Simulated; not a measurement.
# RbO2, PBE: a self-consistent calculation at fixed positions

Program: an electronic-structure code (development build), plane waves with its own PAW datasets. The cell is a known structure type with other elements put in, then strained and with its atoms displaced. It was generated, and needn't be a real material.

## Input

Lengths are in Å, energies in eV and positions fractional. Keys for the starting density, mixing and convergence are left out.

```yaml
crystal:
  lattice:
    - [0.050589, 2.999832, 3.104104]
    - [2.981681, 0.031705, 3.122988]
    - [2.992231, 3.029265, 0.021155]
  atoms:
    - { symbol: Rb, position: [0.010977, 0.986496, 0.022137] }
    - { symbol: O, position: [0.245456, 0.254631, 0.247775] }
    - { symbol: O, position: [0.747665, 0.743799, 0.759103] }
kpoints:
  mp_grid: { grid: [5, 5, 5], shift: [0.5, 0.0, 0.0] }
magnetization:
  spin_polarized: false
scf:
  occupations: { method: fermi_dirac }
  lower_state_search: "off"
hamiltonian:
  pseudopotentials: { kind: paw }
  xc: pbe
basis:
  ecutwfc: 420
```

## Result

- Free energy: -4394.6000 eV per cell, -1464.8667 eV per atom (its zero depends on the PAW datasets)
- Energy extrapolated to zero smearing: -4394.4531 eV per cell
- Valence electrons: 21
- k-points at the start of the run: 63
- Spin: not polarised

Electrons near each atom are the smooth valence density's integral over a sphere (radii in Å: Rb 1.40, O 0.95). The spheres may overlap, only waves up to 11 Å⁻¹ are summed, and the values aren't ionic charges.

| Atom | Electrons |
|---|---|
| Rb 1 | 7.56 |
| O 2 | 5.23 |
| O 3 | 5.23 |

Long-wave Fourier components of the smooth valence density, as the integral over the cell of the density times exp(-iG·r), in electrons:

| h k l | d, Å | Re | Im |
|---|---|---|---|
| 1 1 1 | 3.527 | 4.92 | -0.61 |
| 0 0 1 | 3.495 | 5.29 | -0.69 |
| 0 1 0 | 3.476 | 4.63 | 0.41 |
| 1 0 0 | 3.447 | 4.98 | -0.33 |
| 1 1 0 | 3.103 | -4.48 | -0.17 |
| 1 0 1 | 2.998 | -4.57 | -0.86 |
| 0 1 1 | 2.961 | -4.49 | -0.08 |
| 2 1 1 | 2.157 | 8.58 | -0.26 |
| 1 2 1 | 2.156 | 8.63 | -0.02 |
| 0 1 -1 | 2.155 | 8.54 | 0.67 |
| 1 1 2 | 2.129 | 8.37 | -0.67 |
| 1 0 -1 | 2.128 | 8.43 | 0.42 |
| 1 -1 0 | 2.086 | 8.17 | -0.21 |
| 2 2 1 | 1.868 | 1.35 | -0.16 |

This state isn't known to be the ground state.
